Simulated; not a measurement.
# Ni2F4, r2SCAN: a self-consistent calculation at fixed positions

Program: an electronic-structure code (development build), plane waves with its own PAW datasets. The cell is a known structure type with other elements put in, at an estimated volume. It was generated, and needn't be a real material.

## Input

Lengths are in Å, energies in eV and positions fractional. Keys for the starting density, mixing and convergence are left out.

```yaml
crystal:
  lattice:
    - [4.74286311, 0.0, 0.0]
    - [0.0, 4.74286311, 0.0]
    - [0.0, 0.0, 3.11772902]
  atoms:
    - { symbol: Ni, position: [0.0, 0.0, 0.0], spin: 2.0 }
    - { symbol: Ni, position: [0.5, 0.5, 0.5], spin: -2.0 }
    - { symbol: F, position: [0.304, 0.304, 0.0] }
    - { symbol: F, position: [0.696, 0.696, 0.0] }
    - { symbol: F, position: [0.804, 0.196, 0.5] }
    - { symbol: F, position: [0.196, 0.804, 0.5] }
kpoints:
  mp_grid: { grid: [4, 4, 6], shift: [0.5, 0.5, 0.0] }
magnetization:
  spin_polarized: true
scf:
  occupations: { method: fermi_dirac, width: 0.0665 }
hamiltonian:
  pseudopotentials: { kind: paw }
  xc: r2scan
basis:
  ecutwfc: 500
```

## Result

- Free energy: -14931.4534 eV per cell, -2488.5756 eV per atom (its zero depends on the PAW datasets)
- Energy extrapolated to zero smearing: -14931.4534 eV per cell
- Valence electrons: 64
- k-points at the start of the run: 24
- Spin: collinear
- Total spin moment of the cell: about 0.0 μB

Electrons near each atom are the smooth valence density's integral over a sphere (radii in Å: Ni 1.38, F 0.96). The spheres may overlap, only waves up to 11 Å⁻¹ are summed, and the values aren't ionic charges. The spin moments are the program's own, from other spheres that don't overlap.

| Atom | Electrons | Spin moment, μB |
|---|---|---|
| Ni 1 | 17.40 | 1.72 |
| Ni 2 | 17.40 | -1.72 |
| F 3 | 6.76 | -0.03 |
| F 4 | 6.76 | -0.03 |
| F 5 | 6.76 | 0.03 |
| F 6 | 6.76 | 0.03 |

Long-wave Fourier components of the smooth valence density, as its integral over the cell times exp(-iG·r), in electrons:

| h k l | d, Å | Re | Im |
|---|---|---|---|
| 1 1 0 | 3.354 | 30.5 | 0.00 |
| 1 -1 0 | 3.354 | 30.5 | 0.00 |
| 0 1 1 | 2.605 | 18.3 | 0.00 |
| 0 1 -1 | 2.605 | 18.3 | 0.00 |
| 1 0 1 | 2.605 | 18.3 | 0.00 |
| 1 0 -1 | 2.605 | 18.3 | 0.00 |
| 0 2 0 | 2.371 | 9.14 | 0.00 |
| 2 0 0 | 2.371 | 9.14 | 0.00 |
| 1 1 1 | 2.283 | -16.2 | 0.00 |
| 1 1 -1 | 2.283 | -16.2 | 0.00 |
| 1 -1 1 | 2.283 | 16.2 | 0.00 |
| 1 -1 -1 | 2.283 | 16.2 | 0.00 |
| 1 2 0 | 2.121 | 10.1 | 0.00 |
| 1 -2 0 | 2.121 | -10.1 | 0.00 |

This state isn't known to be the ground state.
